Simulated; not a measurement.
# PtCoF6, PBE: a self-consistent calculation at fixed positions

Program: an electronic-structure code (development build), plane waves with its own PAW datasets. The cell is strained, with displaced atoms. It was generated, and needn't be a real material.

## Input

Lengths are in Å, energies in eV and positions fractional. Keys for the starting density, mixing and convergence are left out.

```yaml
crystal:
  lattice:
    - [4.82641, -0.010045, 0.039675]
    - [-2.421904, 4.114277, -0.073587]
    - [0.042327, -2.796641, 4.560424]
  atoms:
    - { symbol: Pt, position: [0.963419, 0.983983, 0.992443] }
    - { symbol: Co, position: [0.508352, 0.981444, 0.489245] }
    - { symbol: F, position: [0.216072, 0.842873, 0.758936] }
    - { symbol: F, position: [0.898696, 0.099517, 0.696425] }
    - { symbol: F, position: [0.689704, 0.560395, 0.787885] }
    - { symbol: F, position: [0.754615, 0.055921, 0.222859] }
    - { symbol: F, position: [0.11152, 0.881543, 0.200475] }
    - { symbol: F, position: [0.34651, 0.467927, 0.217845] }
kpoints:
  mp_grid: { grid: [5, 5, 4], shift: [0.5, 0.5, 0.5] }
magnetization:
  spin_polarized: false
scf:
  occupations: { method: fermi_dirac }
  lower_state_search: "off"
hamiltonian:
  pseudopotentials: { kind: paw }
  xc: pbe
basis:
  ecutwfc: 420
```

## Result

- Free energy: -22483.3716 eV per cell, -2810.4214 eV per atom (its zero depends on the PAW datasets)
- Energy extrapolated to zero smearing: -22483.2733 eV per cell
- Valence electrons: 77
- k-points at the start of the run: 50
- Spin: not polarised

Electrons near each atom are the smooth valence density's integral over a sphere (radii in Å: Pt 1.40, Co 1.39, F 0.96). The spheres may overlap, only waves up to 11 Å⁻¹ are summed, and the values aren't ionic charges.

| Atom | Electrons |
|---|---|
| Pt 1 | 21.18 |
| Co 2 | 17.02 |
| F 3 | 6.80 |
| F 4 | 6.75 |
| F 5 | 7.38 |
| F 6 | 7.17 |
| F 7 | 6.95 |
| F 8 | 6.87 |

Long-wave Fourier components of the smooth valence density, as the integral over the cell of the density times exp(-iG·r), in electrons:

| h k l | d, Å | Re | Im |
|---|---|---|---|
| 0 0 1 | 4.523 | 3.33 | -0.31 |
| 1 0 0 | 3.973 | 3.94 | 4.05 |
| 0 1 -1 | 3.960 | 0.55 | 4.08 |
| 1 -1 0 | 3.955 | 4.02 | 5.00 |
| 1 -1 1 | 3.595 | 33.2 | -3.91 |
| 1 0 -1 | 3.541 | 29.2 | -3.24 |
| 0 1 0 | 3.475 | 31.5 | 7.09 |
| 0 1 -2 | 2.649 | 18.5 | 2.29 |
| 1 0 1 | 2.629 | 14.9 | 3.66 |
| 1 -1 -1 | 2.597 | 15.3 | -3.29 |
| 2 -1 0 | 2.413 | 8.80 | 1.79 |
| 1 -2 1 | 2.386 | 6.65 | -4.50 |
| 1 1 -1 | 2.378 | 4.86 | 1.92 |
| 1 -1 2 | 2.303 | -1.15 | 0.76 |

This state isn't known to be the ground state. Spin polarisation was switched off, and a magnetic state may lie much lower.
